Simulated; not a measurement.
# Sr2Cu3S2O2, revPBE +U: a self-consistent calculation at fixed positions

Program: an electronic-structure code (development build), plane waves with its own PAW datasets. The cell is a slab in vacuum. It was generated, and needn't be a real material.

## Input

Lengths are in Å, energies in eV and positions fractional. Keys for the starting density, mixing and convergence are left out.

```yaml
crystal:
  lattice:
    - [9.643093, 0.0, 0.0]
    - [1.649388, 5.34935, 0.0]
    - [0.0, 0.0, 18.66805478]
  atoms:
    - { symbol: Sr, position: [0.836398, 0.965109, 0.53253515] }
    - { symbol: Sr, position: [0.181729, 0.820229, 0.54467672] }
    - { symbol: Cu, position: [0.992675, 0.365933, 0.53736995], spin: 1.0 }
    - { symbol: S, position: [0.667583, 0.560251, 0.53829402] }
    - { symbol: S, position: [0.340543, 0.16072, 0.53940377] }
    - { symbol: Cu, position: [0.49154, 0.355638, 0.47229097], spin: 1.0 }
    - { symbol: Cu, position: [0.503811, 0.908947, 0.45883551], spin: 1.0 }
    - { symbol: O, position: [0.002335, 0.115569, 0.46882381] }
    - { symbol: O, position: [0.985812, 0.594696, 0.45532328] }
kpoints:
  mp_grid: { grid: [2, 4, 1], shift: [0.5, 0.0, 0.0] }
magnetization:
  spin_polarized: true
scf:
  occupations: { method: gaussian, width: 0.0521 }
hamiltonian:
  pseudopotentials: { kind: paw }
  xc: revpbe
  hubbard:
    projectors: all-electron-ortho-atomic
    sites: [{ species: Cu, l: d, u: 4.7, j: 0.45 }]
efield:
  axis: 3
  dipole_correction: true
  amplitude: -0.264
basis:
  ecutwfc: 420
```

## Result

- Free energy: -29927.5279 eV per cell, -3325.2809 eV per atom (its zero depends on the PAW datasets)
- Energy extrapolated to zero smearing: -29927.5279 eV per cell
- Valence electrons: 101
- k-points at the start of the run: 4
- Spin: collinear
- Total spin moment of the cell: about 1.0 μB

Electrons near each atom are the smooth valence density's integral over a sphere (radii in Å: Sr 1.40, Cu 1.40, S 1.32, O 0.95). The spheres may overlap, only waves up to 11 Å⁻¹ are summed, and the values aren't ionic charges. The spin moments are the program's own, from other spheres that don't overlap.

| Atom | Electrons | Spin moment, μB |
|---|---|---|
| Sr 1 | 8.09 | 0.00 |
| Sr 2 | 8.05 | 0.00 |
| Cu 3 | 18.69 | 0.10 |
| S 4 | 5.13 | 0.02 |
| S 5 | 5.26 | 0.00 |
| Cu 6 | 18.20 | 0.00 |
| Cu 7 | 18.24 | 0.00 |
| O 8 | 5.53 | 0.17 |
| O 9 | 5.36 | 0.63 |

Long-wave Fourier components of the smooth valence density, as its integral over the cell times exp(-iG·r), in electrons:

| h k l | d, Å | Re | Im |
|---|---|---|---|
| 0 0 1 | 18.668 | -97.0 | 0.91 |
| 0 0 2 | 9.334 | 85.8 | -1.09 |
| 1 0 0 | 9.215 | -3.97 | 0.50 |
| 1 0 1 | 8.263 | 4.50 | 8.80 |
| 1 0 -1 | 8.263 | 3.51 | -10.0 |
| 1 0 2 | 6.558 | -4.91 | -17.2 |
| 1 0 -2 | 6.558 | -3.24 | 18.9 |
| 0 0 3 | 6.223 | -69.4 | 0.19 |
| 1 1 0 | 5.363 | -11.2 | -7.44 |
| 0 1 0 | 5.349 | 0.18 | -12.1 |
| 1 0 3 | 5.157 | 5.06 | 24.0 |
| 1 0 -3 | 5.157 | 3.20 | -26.4 |
| 1 1 1 | 5.155 | 13.7 | 8.35 |
| 1 1 -1 | 5.155 | 7.46 | 5.52 |

This state isn't known to be the ground state.
